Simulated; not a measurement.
# SrAs2Cu4, PBE: a self-consistent calculation at fixed positions

Program: an electronic-structure code (development build), plane waves with its own PAW datasets. The cell is strained, with displaced atoms. It was generated, and needn't be a real material.

## Input

Lengths are in Å, energies in eV and positions fractional. Keys for the starting density, mixing and convergence are left out.

```yaml
crystal:
  lattice:
    - [2.085655, 3.665163, 0.030283]
    - [-2.110631, 3.679583, 0.02027]
    - [0.026949, -2.393962, 7.912925]
  atoms:
    - { symbol: Sr, position: [0.014382, 0.00416, 0.005049] }
    - { symbol: As, position: [0.21997, 0.275692, 0.744314] }
    - { symbol: As, position: [0.746885, 0.761986, 0.252144] }
    - { symbol: Cu, position: [0.115417, 0.139362, 0.418636] }
    - { symbol: Cu, position: [0.880921, 0.837795, 0.578164] }
    - { symbol: Cu, position: [0.44241, 0.439242, 0.315875] }
    - { symbol: Cu, position: [0.530062, 0.568005, 0.689571] }
kpoints:
  mp_grid: { grid: [5, 5, 3], shift: [0.5, 0.0, 0.0] }
magnetization:
  spin_polarized: false
scf:
  occupations: { method: gaussian, width: 0.2198 }
  lower_state_search: "off"
hamiltonian:
  pseudopotentials: { kind: paw }
  xc: pbe
basis:
  ecutwfc: 420
```

## Result

- Free energy: -39759.4471 eV per cell, -5679.9210 eV per atom (its zero depends on the PAW datasets)
- Energy extrapolated to zero smearing: -39759.4317 eV per cell
- Valence electrons: 116
- k-points at the start of the run: 38
- Spin: not polarised

Electrons near each atom are the smooth valence density's integral over a sphere (radii in Å: Sr 1.40, As 1.40, Cu 1.40). The spheres may overlap, only waves up to 11 Å⁻¹ are summed, and the values aren't ionic charges.

| Atom | Electrons |
|---|---|
| Sr 1 | 8.08 |
| As 2 | 14.25 |
| As 3 | 14.26 |
| Cu 4 | 18.56 |
| Cu 5 | 18.55 |
| Cu 6 | 18.68 |
| Cu 7 | 18.67 |

Long-wave Fourier components of the smooth valence density, as its integral over the cell times exp(-iG·r), in electrons:

| h k l | d, Å | Re | Im |
|---|---|---|---|
| 0 0 1 | 7.929 | -38.0 | -0.36 |
| 0 0 2 | 3.965 | -22.7 | 0.21 |
| 1 1 -1 | 3.622 | -4.28 | -1.39 |
| 0 1 0 | 3.613 | -5.92 | 1.94 |
| 1 0 0 | 3.597 | 0.65 | -2.66 |
| 1 1 0 | 3.522 | 3.94 | 0.92 |
| 0 1 -1 | 3.490 | 2.10 | 2.52 |
| 1 0 -1 | 3.464 | -7.40 | -0.38 |
| 0 1 1 | 3.117 | -1.55 | -4.68 |
| 1 0 1 | 3.115 | -0.06 | 1.41 |
| 1 1 -2 | 3.105 | -4.03 | -2.98 |
| 1 1 1 | 2.926 | 2.83 | -1.31 |
| 0 1 -2 | 2.894 | 5.97 | -0.50 |
| 1 0 -2 | 2.872 | 12.5 | 1.51 |

This state isn't known to be the ground state.
